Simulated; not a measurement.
# Au4Yb4Mg4, PBE: a self-consistent calculation at fixed positions

Program: an electronic-structure code (development build), plane waves with its own PAW datasets. The cell is disordered. It was generated, and needn't be a real material.

## Input

Lengths are in Å, energies in eV and positions fractional. Keys for the starting density, mixing and convergence are left out.

```yaml
crystal:
  lattice:
    - [6.617421, -1.2026, 0.962405]
    - [-1.125094, 7.497835, 1.092815]
    - [2.214835, 1.257671, 6.572043]
  atoms:
    - { symbol: Au, position: [0.09456, 0.474245, 0.542112] }
    - { symbol: Au, position: [0.738058, 0.589784, 0.700181] }
    - { symbol: Au, position: [0.550986, 0.576807, 0.26435] }
    - { symbol: Au, position: [0.983637, 0.792761, 0.174216] }
    - { symbol: Yb, position: [0.237388, 0.435229, 0.093821] }
    - { symbol: Yb, position: [0.764606, 0.291078, 0.045444] }
    - { symbol: Yb, position: [0.231169, 0.192656, 0.776424] }
    - { symbol: Yb, position: [0.195434, 0.979496, 0.402706] }
    - { symbol: Mg, position: [0.758244, 0.389266, 0.433053] }
    - { symbol: Mg, position: [0.774524, 0.894384, 0.84953] }
    - { symbol: Mg, position: [0.284696, 0.810277, 0.772275] }
    - { symbol: Mg, position: [0.763798, 0.033211, 0.449739] }
kpoints:
  mp_grid: { grid: [3, 3, 3], shift: [0.0, 0.5, 0.0] }
magnetization:
  spin_polarized: false
scf:
  occupations: { method: fermi_dirac }
  lower_state_search: "off"
hamiltonian:
  pseudopotentials: { kind: paw }
  xc: pbe
basis:
  ecutwfc: 420
```

## Result

- Free energy: -115473.1652 eV per cell, -9622.7638 eV per atom (its zero depends on the PAW datasets)
- Energy extrapolated to zero smearing: -115472.9405 eV per cell
- Valence electrons: 212
- k-points at the start of the run: 14
- Spin: not polarised

Electrons near each atom are the smooth valence density's integral over a sphere (radii in Å: Au 1.40, Yb 1.40, Mg 1.40). The spheres may overlap, only waves up to 11 Å⁻¹ are summed, and the values aren't ionic charges.

| Atom | Electrons |
|---|---|
| Au 1 | 17.93 |
| Au 2 | 17.89 |
| Au 3 | 17.95 |
| Au 4 | 17.92 |
| Yb 5 | 22.13 |
| Yb 6 | 22.09 |
| Yb 7 | 22.10 |
| Yb 8 | 22.10 |
| Mg 9 | 9.25 |
| Mg 10 | 9.01 |
| Mg 11 | 9.00 |
| Mg 12 | 9.05 |

Long-wave Fourier components of the smooth valence density, as its integral over the cell times exp(-iG·r), in electrons:

| h k l | d, Å | Re | Im |
|---|---|---|---|
| 0 1 0 | 6.579 | -25.7 | -10.1 |
| 1 0 1 | 5.795 | -1.93 | 6.25 |
| 0 0 1 | 5.790 | -0.99 | -10.6 |
| 0 1 1 | 5.778 | -2.10 | -4.62 |
| 1 -1 0 | 5.701 | 21.8 | -16.9 |
| 1 0 0 | 5.524 | 26.9 | -9.00 |
| 1 -1 1 | 4.439 | 2.55 | 18.9 |
| 1 1 1 | 4.263 | 25.4 | -15.8 |
| 1 -1 -1 | 3.768 | 4.77 | 10.5 |
| 1 -2 0 | 3.652 | -10.3 | -40.0 |
| 0 1 -1 | 3.630 | -17.9 | -21.0 |
| 0 2 1 | 3.620 | -28.3 | -2.32 |
| 1 1 0 | 3.514 | 3.35 | -13.7 |
| 1 0 2 | 3.401 | 22.2 | 0.71 |

This state isn't known to be the ground state.
